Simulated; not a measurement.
# Co2Si2Ca, HSE06: a self-consistent calculation at fixed positions

Program: an electronic-structure code (development build), plane waves with its own PAW datasets. The cell is a known structure type with other elements put in, at an estimated volume. It was generated, and needn't be a real material.

## Input

Lengths are in Å, energies in eV and positions fractional. Keys for the starting density, mixing and convergence are left out.

```yaml
crystal:
  lattice:
    - [0.0, 4.012128, 0.0]
    - [4.012128, 0.0, 0.0]
    - [2.006064, 2.006064, -4.866478]
  atoms:
    - { symbol: Co, position: [0.25, 0.75, 0.5] }
    - { symbol: Co, position: [0.75, 0.25, 0.5] }
    - { symbol: Si, position: [0.3711, 0.3711, 0.2578] }
    - { symbol: Si, position: [0.6289, 0.6289, 0.7422] }
    - { symbol: Ca, position: [0.0, 0.0, 0.0] }
kpoints:
  mp_grid: { grid: [3, 3, 2], shift: [0, 0, 0] }
magnetization:
  spin_polarized: false
scf:
  occupations: { method: fermi_dirac, width: 0.0393 }
hamiltonian:
  pseudopotentials: { kind: paw }
  xc: hse06
basis:
  ecutwfc: 420
```

## Result

The hybrid ran on the mesh above. Its free energy and density were then corrected to a 5×5×4 mesh, by adding the change that a PBE run showed between the two meshes.

- Free energy: -13340.1779 eV per cell, -2668.0356 eV per atom (its zero depends on the PAW datasets)
- Valence electrons: 52
- k-points at the start of the run: 8
- Spin: not polarised

Electrons near each atom are the smooth valence density's integral over a sphere (radii in Å: Co 1.39, Si 1.40, Ca 1.40). The spheres may overlap, only waves up to 11 Å⁻¹ are summed, and the values aren't ionic charges.

| Atom | Electrons |
|---|---|
| Co 1 | 16.91 |
| Co 2 | 16.91 |
| Si 3 | 3.61 |
| Si 4 | 3.61 |
| Ca 5 | 8.49 |

Long-wave Fourier components of the smooth valence density, as its integral over the cell times exp(-iG·r), in electrons:

| h k l | d, Å | Re | Im |
|---|---|---|---|
| 0 0 1 | 4.867 | -22.7 | 0.00 |
| 0 1 0 | 3.709 | 4.20 | 0.00 |
| 0 1 1 | 3.709 | 4.20 | 0.00 |
| 1 0 0 | 3.709 | 4.20 | 0.00 |
| 1 0 1 | 3.709 | 4.20 | 0.00 |
| 1 1 1 | 2.837 | -17.5 | 0.00 |
| 1 -1 0 | 2.837 | -17.5 | 0.00 |
| 0 1 2 | 2.523 | 5.57 | 0.00 |
| 0 1 -1 | 2.523 | 5.57 | 0.00 |
| 1 0 2 | 2.523 | 5.57 | 0.00 |
| 1 0 -1 | 2.523 | 5.57 | 0.00 |
| 1 1 0 | 2.451 | 26.9 | 0.00 |
| 1 1 2 | 2.451 | 27.0 | 0.00 |
| 1 -1 1 | 2.451 | 27.0 | 0.00 |

This state isn't known to be the ground state.
